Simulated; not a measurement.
# F6FeNb, PBE: a self-consistent calculation at fixed positions

Program: an electronic-structure code (development build), plane waves with its own PAW datasets. The cell is strained, with displaced atoms. It was generated, and needn't be a real material.

## Input

Lengths are in Å, energies in eV and positions fractional. Keys for the starting density, mixing and convergence are left out.

```yaml
crystal:
  lattice:
    - [5.446326, -0.006387, 0.008662]
    - [-2.728694, 4.694414, 0.009064]
    - [-2.71751, 1.580319, 4.685713]
  atoms:
    - { symbol: F, position: [0.321843, 0.238271, 0.258848] }
    - { symbol: F, position: [0.750137, 0.814878, 0.269392] }
    - { symbol: F, position: [0.176762, 0.665055, 0.255157] }
    - { symbol: F, position: [0.660552, 0.752525, 0.741637] }
    - { symbol: F, position: [0.252288, 0.162619, 0.740555] }
    - { symbol: F, position: [0.840603, 0.348849, 0.742016] }
    - { symbol: Fe, position: [0.009908, 0.007351, 0.98714] }
    - { symbol: Nb, position: [0.504857, 0.510023, 0.499664] }
kpoints:
  mp_grid: { grid: [4, 4, 4], shift: [0.5, 0.0, 0.5] }
magnetization:
  spin_polarized: false
scf:
  occupations: { method: fermi_dirac }
  lower_state_search: "off"
hamiltonian:
  pseudopotentials: { kind: paw }
  xc: pbe
basis:
  ecutwfc: 420
```

## Result

- Free energy: -13885.4151 eV per cell, -1735.6769 eV per atom (its zero depends on the PAW datasets)
- Energy extrapolated to zero smearing: -13885.3107 eV per cell
- Valence electrons: 71
- k-points at the start of the run: 32
- Spin: not polarised

Electrons near each atom are the smooth valence density's integral over a sphere (radii in Å: F 0.96, Fe 1.40, Nb 1.40). The spheres may overlap, only waves up to 11 Å⁻¹ are summed, and the values aren't ionic charges.

| Atom | Electrons |
|---|---|
| F 1 | 6.72 |
| F 2 | 6.75 |
| F 3 | 6.73 |
| F 4 | 6.73 |
| F 5 | 6.73 |
| F 6 | 6.72 |
| Fe 7 | 15.65 |
| Nb 8 | 11.88 |

Long-wave Fourier components of the smooth valence density, as its integral over the cell times exp(-iG·r), in electrons:

| h k l | d, Å | Re | Im |
|---|---|---|---|
| 0 0 1 | 4.686 | 1.84 | 1.11 |
| 1 -1 -1 | 4.470 | 3.15 | -1.04 |
| 1 0 0 | 4.470 | 4.30 | -1.26 |
| 0 1 0 | 4.442 | 3.80 | 0.63 |
| 1 -1 0 | 3.915 | 29.9 | -0.39 |
| 0 1 1 | 3.912 | 29.5 | -0.35 |
| 1 0 -1 | 3.900 | 30.0 | -2.43 |
| 1 0 1 | 2.823 | 9.39 | -0.42 |
| 1 -1 -2 | 2.818 | 9.75 | -2.23 |
| 0 1 -1 | 2.805 | 9.24 | -2.05 |
| 2 -1 -1 | 2.723 | 4.44 | -0.11 |
| 1 -2 -1 | 2.715 | 4.36 | -0.78 |
| 1 1 0 | 2.709 | 2.94 | -3.57 |
| 0 1 2 | 2.417 | 4.06 | 1.33 |

This state isn't known to be the ground state.
